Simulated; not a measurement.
# Ca2H2Cl2, r2SCAN: a self-consistent calculation at fixed positions

Program: an electronic-structure code (development build), plane waves with its own PAW datasets. The cell is strained, with displaced atoms. It was generated, and needn't be a real material.

## Input

Lengths are in Å, energies in eV and positions fractional. Keys for the starting density, mixing and convergence are left out.

```yaml
crystal:
  lattice:
    - [3.929718, -0.065937, -0.055441]
    - [-0.065937, 4.007848, 0.029917]
    - [-0.098775, 0.0533, 7.193173]
  atoms:
    - { symbol: Ca, position: [0.002193, 0.510357, 0.157503] }
    - { symbol: Ca, position: [0.476302, 0.995419, 0.879399] }
    - { symbol: H, position: [0.950808, 0.033109, 0.983134] }
    - { symbol: H, position: [0.523472, 0.420268, 0.014339] }
    - { symbol: Cl, position: [0.983369, 0.532894, 0.721394] }
    - { symbol: Cl, position: [0.432314, 0.952099, 0.30756] }
kpoints:
  mp_grid: { grid: [5, 5, 3], shift: [0.5, 0.5, 0.5] }
magnetization:
  spin_polarized: false
scf:
  occupations: { method: fermi_dirac }
  lower_state_search: "off"
hamiltonian:
  pseudopotentials: { kind: paw }
  xc: r2scan
basis:
  ecutwfc: 500
```

## Result

- Free energy: -5851.6554 eV per cell, -975.2759 eV per atom (its zero depends on the PAW datasets)
- Energy extrapolated to zero smearing: -5851.6554 eV per cell
- Valence electrons: 36
- k-points at the start of the run: 38
- Spin: not polarised

Electrons near each atom are the smooth valence density's integral over a sphere (radii in Å: Ca 1.40, H 0.66, Cl 1.28). The spheres may overlap, only waves up to 11 Å⁻¹ are summed, and the values aren't ionic charges.

| Atom | Electrons |
|---|---|
| Ca 1 | 8.42 |
| Ca 2 | 8.50 |
| H 3 | 0.72 |
| H 4 | 0.73 |
| Cl 5 | 6.24 |
| Cl 6 | 6.26 |

Long-wave Fourier components of the smooth valence density, as its integral over the cell times exp(-iG·r), in electrons:

| h k l | d, Å | Re | Im |
|---|---|---|---|
| 0 0 1 | 7.191 | 9.76 | -0.92 |
| 0 1 0 | 4.006 | 0.00 | 2.46 |
| 1 0 0 | 3.927 | 0.45 | -2.17 |
| 0 0 2 | 3.595 | -7.65 | 1.85 |
| 0 1 1 | 3.521 | 1.05 | 0.76 |
| 1 0 -1 | 3.487 | 1.08 | 1.67 |
| 0 1 -1 | 3.479 | 0.01 | -2.59 |
| 1 0 1 | 3.407 | -2.01 | -1.24 |
| 1 -1 0 | 2.852 | -15.6 | -2.41 |
| 1 1 0 | 2.759 | -14.1 | -1.89 |
| 0 1 2 | 2.695 | 2.70 | 11.0 |
| 1 0 -2 | 2.689 | -4.67 | 13.3 |
| 1 -1 -1 | 2.679 | -4.33 | -1.16 |
| 0 1 -2 | 2.657 | 3.20 | -14.7 |

This state isn't known to be the ground state.
